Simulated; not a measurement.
# F6Rb3Y, PBEsol: a self-consistent calculation at fixed positions

Program: an electronic-structure code (development build), plane waves with its own PAW datasets. The cell is strained, with displaced atoms. It was generated, and needn't be a real material.

## Input

Lengths are in Å, energies in eV and positions fractional. Keys for the starting density, mixing and convergence are left out.

```yaml
crystal:
  lattice:
    - [0.00397, 6.526263, -0.022965]
    - [6.542883, 0.00397, -0.01349]
    - [3.283106, 3.281595, -4.70573]
  atoms:
    - { symbol: F, position: [0.224126, 0.235143, 0.580002] }
    - { symbol: F, position: [0.729583, 0.755914, 0.489125] }
    - { symbol: Rb, position: [0.736752, 0.236105, 0.516623] }
    - { symbol: Rb, position: [0.242859, 0.732425, 0.513951] }
    - { symbol: Rb, position: [0.469478, 0.507161, 0.996739] }
    - { symbol: F, position: [0.988468, 0.318133, 0.004795] }
    - { symbol: F, position: [0.280913, 0.017674, 0.01355] }
    - { symbol: F, position: [0.009346, 0.704983, 0.969571] }
    - { symbol: F, position: [0.687648, 0.960976, 0.039147] }
    - { symbol: "Y", position: [0.991478, 0.016341, 0.009675] }
kpoints:
  mp_grid: { grid: [4, 4, 4], shift: [0.0, 0.5, 0.0] }
magnetization:
  spin_polarized: false
scf:
  occupations: { method: fermi_dirac }
  lower_state_search: "off"
hamiltonian:
  pseudopotentials: { kind: paw }
  xc: pbesol
basis:
  ecutwfc: 420
```

## Result

- Free energy: -18262.3291 eV per cell, -1826.2329 eV per atom (its zero depends on the PAW datasets)
- Energy extrapolated to zero smearing: -18262.3291 eV per cell
- Valence electrons: 80
- k-points at the start of the run: 32
- Spin: not polarised

Electrons near each atom are the smooth valence density's integral over a sphere (radii in Å: F 0.96, Rb 1.40, Y 1.40). The spheres may overlap, only waves up to 11 Å⁻¹ are summed, and the values aren't ionic charges.

| Atom | Electrons |
|---|---|
| F 1 | 6.74 |
| F 2 | 6.71 |
| Rb 3 | 7.47 |
| Rb 4 | 7.52 |
| Rb 5 | 7.49 |
| F 6 | 6.78 |
| F 7 | 6.80 |
| F 8 | 6.72 |
| F 9 | 6.79 |
| Y 10 | 10.01 |

Long-wave Fourier components of the smooth valence density, as its integral over the cell times exp(-iG·r), in electrons:

| h k l | d, Å | Re | Im |
|---|---|---|---|
| 0 1 1 | 5.376 | 11.8 | -3.07 |
| 1 0 1 | 5.374 | 15.9 | -0.34 |
| 0 1 0 | 5.355 | 10.6 | 0.80 |
| 1 0 0 | 5.338 | 11.1 | -1.14 |
| 0 0 1 | 4.687 | 15.0 | 2.45 |
| 1 1 1 | 4.623 | 3.90 | -1.22 |
| 1 -1 0 | 4.618 | 7.20 | 4.10 |
| 1 1 2 | 3.305 | 0.65 | 2.33 |
| 1 -1 1 | 3.293 | 4.80 | 1.09 |
| 1 -1 -1 | 3.286 | 0.78 | -1.33 |
| 1 1 0 | 3.279 | -0.29 | -0.71 |
| 0 2 1 | 3.271 | 34.2 | -2.63 |
| 2 0 1 | 3.263 | 32.1 | 3.99 |
| 1 0 2 | 2.826 | 4.95 | 2.47 |

This state isn't known to be the ground state.
